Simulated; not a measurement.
# Se4In2Zn, PBE: a self-consistent calculation at fixed positions

Program: an electronic-structure code (development build), plane waves with its own PAW datasets. The cell matches entry 1537376 of the Crystallography Open Database, at 1.012 times its volume per atom.

## Input

Lengths are in Å, energies in eV and positions fractional. Keys for the starting density, mixing and convergence are left out.

```yaml
crystal:
  lattice:
    - [0.0, 5.733453, 0.0]
    - [5.733453, 0.0, 0.0]
    - [2.866726, 2.866726, -5.732449]
  atoms:
    - { symbol: Se, position: [0.35, 0.39, 0.74] }
    - { symbol: Se, position: [0.61, 0.09, 0.26] }
    - { symbol: Se, position: [0.91, 0.87, 0.74] }
    - { symbol: Se, position: [0.13, 0.65, 0.26] }
    - { symbol: In, position: [0.75, 0.25, 0.5] }
    - { symbol: Zn, position: [0.0, 0.0, 0.0] }
    - { symbol: In, position: [0.5, 0.5, 0.0] }
kpoints:
  mp_grid: { grid: [4, 4, 3], shift: [0.5, 0.5, 0.0] }
magnetization:
  spin_polarized: false
scf:
  occupations: { method: fermi_dirac }
  lower_state_search: "off"
hamiltonian:
  pseudopotentials: { kind: paw }
  xc: pbe
basis:
  ecutwfc: 420
```

## Result

- Free energy: -36395.1415 eV per cell, -5199.3059 eV per atom (its zero depends on the PAW datasets)
- Energy extrapolated to zero smearing: -36395.1415 eV per cell
- Valence electrons: 102
- k-points at the start of the run: 24
- Spin: not polarised

Electrons near each atom are the smooth valence density's integral over a sphere (radii in Å: Se 1.40, In 1.40, Zn 1.40). The spheres may overlap, only waves up to 11 Å⁻¹ are summed, and the values aren't ionic charges.

| Atom | Electrons |
|---|---|
| Se 1 | 15.05 |
| Se 2 | 15.05 |
| Se 3 | 15.05 |
| Se 4 | 15.05 |
| In 5 | 11.54 |
| Zn 6 | 11.32 |
| In 7 | 11.52 |

Long-wave Fourier components of the smooth valence density, as its integral over the cell times exp(-iG·r), in electrons:

| h k l | d, Å | Re | Im |
|---|---|---|---|
| 0 0 1 | 5.732 | 7.04 | 0.00 |
| 0 1 0 | 5.128 | 2.34 | -5.29 |
| 0 1 1 | 5.128 | 2.34 | 5.29 |
| 1 0 0 | 5.128 | 2.34 | 5.29 |
| 1 0 1 | 5.128 | 2.34 | -5.29 |
| 1 1 1 | 4.054 | 8.91 | 0.00 |
| 1 -1 0 | 4.054 | 8.91 | 0.00 |
| 1 1 0 | 3.310 | 25.2 | 45.4 |
| 1 1 2 | 3.310 | 25.2 | -45.4 |
| 1 -1 1 | 3.310 | 25.2 | 45.4 |
| 1 -1 -1 | 3.310 | 25.2 | -45.4 |
| 0 1 2 | 3.180 | -1.36 | -11.4 |
| 0 1 -1 | 3.180 | -1.36 | 11.4 |
| 1 0 2 | 3.180 | -1.36 | 11.4 |

This state isn't known to be the ground state.
